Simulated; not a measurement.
# Ge2Cl6Ag2, r2SCAN: a self-consistent calculation at fixed positions

Program: an electronic-structure code (development build), plane waves with its own PAW datasets. The cell is a known structure type with other elements put in, then strained and with its atoms displaced. It was generated, and needn't be a real material.

## Input

Lengths are in Å, energies in eV and positions fractional. Keys for the starting density, mixing and convergence are left out.

```yaml
crystal:
  lattice:
    - [7.27949, 0.102498, 0.028532]
    - [0.089064, 6.350989, 0.02792]
    - [-1.467139, 0.00145, 5.13832]
  atoms:
    - { symbol: Ge, position: [0.099566, 0.232972, 0.048761] }
    - { symbol: Ge, position: [0.873804, 0.725217, 0.963739] }
    - { symbol: Cl, position: [0.127277, 0.230421, 0.6968] }
    - { symbol: Cl, position: [0.865479, 0.756606, 0.30255] }
    - { symbol: Cl, position: [0.334727, 0.029105, 0.188281] }
    - { symbol: Cl, position: [0.669698, 0.52055, 0.827453] }
    - { symbol: Cl, position: [0.67806, 0.004658, 0.788222] }
    - { symbol: Cl, position: [0.318628, 0.516441, 0.153006] }
    - { symbol: Ag, position: [0.681092, 0.263857, 0.30379] }
    - { symbol: Ag, position: [0.290892, 0.749344, 0.670444] }
kpoints:
  mp_grid: { grid: [3, 3, 4], shift: [0.0, 0.5, 0.5] }
magnetization:
  spin_polarized: false
scf:
  occupations: { method: fermi_dirac }
  lower_state_search: "off"
hamiltonian:
  pseudopotentials: { kind: paw }
  xc: r2scan
basis:
  ecutwfc: 500
```

## Result

- Free energy: -30317.4682 eV per cell, -3031.7468 eV per atom (its zero depends on the PAW datasets)
- Energy extrapolated to zero smearing: -30317.4682 eV per cell
- Valence electrons: 108
- k-points at the start of the run: 18
- Spin: not polarised

Electrons near each atom are the smooth valence density's integral over a sphere (radii in Å: Ge 1.40, Cl 1.28, Ag 1.40). The spheres may overlap, only waves up to 11 Å⁻¹ are summed, and the values aren't ionic charges.

| Atom | Electrons |
|---|---|
| Ge 1 | 13.57 |
| Ge 2 | 14.13 |
| Cl 3 | 6.48 |
| Cl 4 | 6.62 |
| Cl 5 | 6.37 |
| Cl 6 | 6.45 |
| Cl 7 | 6.26 |
| Cl 8 | 6.23 |
| Ag 9 | 17.71 |
| Ag 10 | 17.70 |

Long-wave Fourier components of the smooth valence density, as its integral over the cell times exp(-iG·r), in electrons:

| h k l | d, Å | Re | Im |
|---|---|---|---|
| 1 0 0 | 7.005 | 4.63 | 0.78 |
| 0 1 0 | 6.349 | -1.19 | 0.18 |
| 0 0 1 | 5.144 | 15.5 | -1.33 |
| 1 0 -1 | 4.815 | 1.43 | 1.19 |
| 1 1 0 | 4.775 | 6.88 | -1.78 |
| 1 -1 0 | 4.637 | -5.52 | -4.10 |
| 0 1 1 | 4.014 | -27.2 | -0.93 |
| 0 1 -1 | 3.980 | 22.3 | -2.66 |
| 1 1 -1 | 3.859 | -32.0 | -2.44 |
| 1 -1 -1 | 3.814 | 34.7 | 0.39 |
| 1 0 1 | 3.696 | 26.7 | 4.33 |
| 2 0 0 | 3.503 | -28.1 | -3.17 |
| 2 0 -1 | 3.348 | 9.44 | 4.81 |
| 1 1 1 | 3.225 | -12.5 | -2.47 |

This state isn't known to be the ground state.
